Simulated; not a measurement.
# Fe2Si2O6, revPBE: a self-consistent calculation at fixed positions

Program: an electronic-structure code (development build), plane waves with its own PAW datasets. The cell is a slab in vacuum. It was generated, and needn't be a real material.

## Input

Lengths are in Å, energies in eV and positions fractional. Keys for the starting density, mixing and convergence are left out.

```yaml
crystal:
  lattice:
    - [5.563119, 0.0, 0.0]
    - [0.086443, 2.528964, 0.0]
    - [0.0, 0.0, 17.068698]
  atoms:
    - { symbol: Fe, position: [0.246223, 0.995004, 0.14578] }
    - { symbol: Fe, position: [0.461513, 0.008901, 0.016404] }
    - { symbol: Si, position: [0.962822, 0.97175, 0.018853] }
    - { symbol: Si, position: [0.755377, 0.551865, 0.145039] }
    - { symbol: O, position: [0.681787, 0.00659, 0.205361] }
    - { symbol: O, position: [0.851691, 0.020266, 0.091187] }
    - { symbol: O, position: [0.486069, 0.546239, 0.111899] }
    - { symbol: O, position: [0.035492, 0.478705, 0.193717] }
    - { symbol: O, position: [0.158193, 0.517032, 0.035939] }
    - { symbol: O, position: [0.362542, 0.452417, 0.259897] }
kpoints:
  mp_grid: { grid: [3, 7, 1], shift: [0.0, 0.0, 0.0] }
magnetization:
  spin_polarized: false
scf:
  occupations: { method: fermi_dirac }
  lower_state_search: "off"
hamiltonian:
  pseudopotentials: { kind: paw }
  xc: revpbe
basis:
  ecutwfc: 420
```

## Result

- Free energy: -13639.8910 eV per cell, -1363.9891 eV per atom (its zero depends on the PAW datasets)
- Energy extrapolated to zero smearing: -13639.6464 eV per cell
- Valence electrons: 76
- k-points at the start of the run: 11
- Spin: not polarised

Electrons near each atom are the smooth valence density's integral over a sphere (radii in Å: Fe 1.40, Si 1.40, O 0.95). The spheres may overlap, only waves up to 11 Å⁻¹ are summed, and the values aren't ionic charges.

| Atom | Electrons |
|---|---|
| Fe 1 | 16.76 |
| Fe 2 | 15.83 |
| Si 3 | 7.46 |
| Si 4 | 8.96 |
| O 5 | 5.91 |
| O 6 | 6.43 |
| O 7 | 6.02 |
| O 8 | 5.74 |
| O 9 | 6.01 |
| O 10 | 5.16 |

Long-wave Fourier components of the smooth valence density, as the integral over the cell of the density times exp(-iG·r), in electrons:

| h k l | d, Å | Re | Im |
|---|---|---|---|
| 0 0 1 | 17.069 | 50.0 | -43.3 |
| 0 0 2 | 8.534 | 6.77 | -41.2 |
| 0 0 3 | 5.690 | -6.63 | -13.5 |
| 1 0 0 | 5.560 | -10.6 | -15.2 |
| 1 0 1 | 5.287 | -16.9 | -6.98 |
| 1 0 -1 | 5.287 | 0.77 | -12.2 |
| 1 0 2 | 4.659 | -14.5 | -0.92 |
| 1 0 -2 | 4.659 | 1.17 | -1.61 |
| 0 0 4 | 4.267 | 3.75 | 0.29 |
| 1 0 3 | 3.977 | -12.8 | 1.55 |
| 1 0 -3 | 3.977 | -6.66 | 0.37 |
| 0 0 5 | 3.414 | 11.0 | -1.44 |
| 1 0 4 | 3.385 | -8.70 | 6.01 |
| 1 0 -4 | 3.385 | -8.88 | -4.36 |

This state isn't known to be the ground state. Spin polarisation was switched off, and a magnetic state may lie much lower.
